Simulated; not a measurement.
# Se2LiCr, LC-ωPBE: a self-consistent calculation at fixed positions

Program: an electronic-structure code (development build), plane waves with its own PAW datasets. The cell is a known structure type with other elements put in, then strained and with its atoms displaced. It was generated, and needn't be a real material.

## Input

Lengths are in Å, energies in eV and positions fractional. Keys for the starting density, mixing and convergence are left out.

```yaml
crystal:
  lattice:
    - [3.555157, 0.010969, -0.027446]
    - [-1.768079, 3.03635, 0.087679]
    - [-0.051844, -1.886283, 5.888867]
  atoms:
    - { symbol: Se, position: [0.263201, 0.507726, 0.732156], spin: 0.0 }
    - { symbol: Se, position: [0.73828, 0.494508, 0.292382], spin: 0.0 }
    - { symbol: Li, position: [0.997388, 0.958972, 0.994057], spin: 0.0 }
    - { symbol: Cr, position: [0.491729, 0.977535, 0.491223], spin: 3.0 }
kpoints:
  mp_grid: { grid: [6, 6, 3], shift: [0, 0, 0] }
magnetization:
  spin_polarized: true
scf:
  occupations: { method: fermi_dirac }
hamiltonian:
  pseudopotentials: { kind: paw }
  xc: lc_wpbe
basis:
  ecutwfc: 420
```

## Result

- Free energy: -14525.8254 eV per cell, -3631.4563 eV per atom (its zero depends on the PAW datasets)
- Energy extrapolated to zero smearing: -14525.8254 eV per cell
- Valence electrons: 49
- k-points at the start of the run: 56
- Spin: collinear
- Total spin moment of the cell: about 3.0 μB

Electrons near each atom are the smooth valence density's integral over a sphere (radii in Å: Se 1.40, Li 1.40, Cr 1.40). The spheres may overlap, only waves up to 11 Å⁻¹ are summed, and the values aren't ionic charges. The spin moments are the program's own, from other spheres that don't overlap.

| Atom | Electrons | Spin moment, μB |
|---|---|---|
| Se 1 | 15.35 | -0.05 |
| Se 2 | 15.47 | -0.06 |
| Li 3 | 2.81 | -0.01 |
| Cr 4 | 13.65 | 2.70 |

Long-wave Fourier components of the smooth valence density, as its integral over the cell times exp(-iG·r), in electrons:

| h k l | d, Å | Re | Im |
|---|---|---|---|
| 0 0 1 | 5.932 | -15.2 | -0.13 |
| 1 0 0 | 3.038 | -9.32 | -0.44 |
| 1 -1 0 | 3.034 | -6.79 | 0.38 |
| 0 1 -1 | 2.972 | -2.52 | -0.05 |
| 0 0 2 | 2.966 | -8.92 | 4.28 |
| 0 1 0 | 2.919 | -10.7 | 1.94 |
| 1 0 -1 | 2.899 | -9.71 | -1.57 |
| 1 -1 1 | 2.860 | -10.2 | 0.89 |
| 1 -1 -1 | 2.567 | 28.8 | -0.18 |
| 1 0 1 | 2.544 | 29.1 | -0.57 |
| 0 1 -2 | 2.455 | 26.6 | 3.05 |
| 0 1 1 | 2.368 | -3.43 | -1.28 |
| 1 0 -2 | 2.316 | 1.82 | 1.53 |
| 1 -1 2 | 2.278 | -0.08 | -1.32 |

This state isn't known to be the ground state.
